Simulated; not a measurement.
# Rb2I6Pt, PBE: a self-consistent calculation at fixed positions

Program: an electronic-structure code (development build), plane waves with its own PAW datasets. The cell is strained, with displaced atoms. It was generated, and needn't be a real material.

## Input

Lengths are in Å, energies in eV and positions fractional. Keys for the starting density, mixing and convergence are left out.

```yaml
crystal:
  lattice:
    - [0.012653, 5.751901, 5.765809]
    - [5.738488, 0.005783, 5.772679]
    - [5.744975, 5.765256, -0.000703]
  atoms:
    - { symbol: Rb, position: [0.24645, 0.238771, 0.260981] }
    - { symbol: Rb, position: [0.757776, 0.76762, 0.752825] }
    - { symbol: I, position: [0.224589, 0.262597, 0.778974] }
    - { symbol: I, position: [0.783016, 0.733096, 0.289202] }
    - { symbol: I, position: [0.736345, 0.249677, 0.264592] }
    - { symbol: I, position: [0.203722, 0.769184, 0.796203] }
    - { symbol: I, position: [0.254087, 0.775283, 0.240968] }
    - { symbol: I, position: [0.737876, 0.265196, 0.760023] }
    - { symbol: Pt, position: [0.02116, 0.990989, 0.982719] }
kpoints:
  mp_grid: { grid: [3, 3, 3], shift: [0.0, 0.5, 0.5] }
magnetization:
  spin_polarized: false
scf:
  occupations: { method: fermi_dirac }
  lower_state_search: "off"
hamiltonian:
  pseudopotentials: { kind: paw }
  xc: pbe
basis:
  ecutwfc: 420
```

## Result

- Free energy: -64140.8818 eV per cell, -7126.7646 eV per atom (its zero depends on the PAW datasets)
- Energy extrapolated to zero smearing: -64140.8423 eV per cell
- Valence electrons: 138
- k-points at the start of the run: 14
- Spin: not polarised

Electrons near each atom are the smooth valence density's integral over a sphere (radii in Å: Rb 1.40, I 1.40, Pt 1.40). The spheres may overlap, only waves up to 11 Å⁻¹ are summed, and the values aren't ionic charges.

| Atom | Electrons |
|---|---|
| Rb 1 | 7.43 |
| Rb 2 | 7.43 |
| I 3 | 15.05 |
| I 4 | 15.03 |
| I 5 | 15.03 |
| I 6 | 15.26 |
| I 7 | 15.03 |
| I 8 | 15.02 |
| Pt 9 | 16.90 |

Long-wave Fourier components of the smooth valence density, as the integral over the cell of the density times exp(-iG·r), in electrons:

| h k l | d, Å | Re | Im |
|---|---|---|---|
| 0 0 1 | 6.652 | 19.4 | 1.29 |
| 1 1 1 | 6.650 | 19.2 | -0.31 |
| 0 1 0 | 6.641 | 17.3 | 0.53 |
| 1 0 0 | 6.631 | 23.4 | -1.62 |
| 1 1 0 | 5.770 | 30.2 | 0.37 |
| 1 0 1 | 5.756 | 29.1 | -6.99 |
| 0 1 1 | 5.735 | 30.7 | 1.01 |
| 0 1 -1 | 4.077 | 0.19 | 0.28 |
| 2 1 1 | 4.072 | 1.02 | 8.67 |
| 1 2 1 | 4.070 | -0.77 | 2.70 |
| 1 1 2 | 4.069 | -2.26 | -0.97 |
| 1 0 -1 | 4.065 | 1.76 | -16.0 |
| 1 -1 0 | 4.056 | -0.50 | -13.2 |
| 1 1 -1 | 3.478 | 18.4 | -1.86 |

This state isn't known to be the ground state.
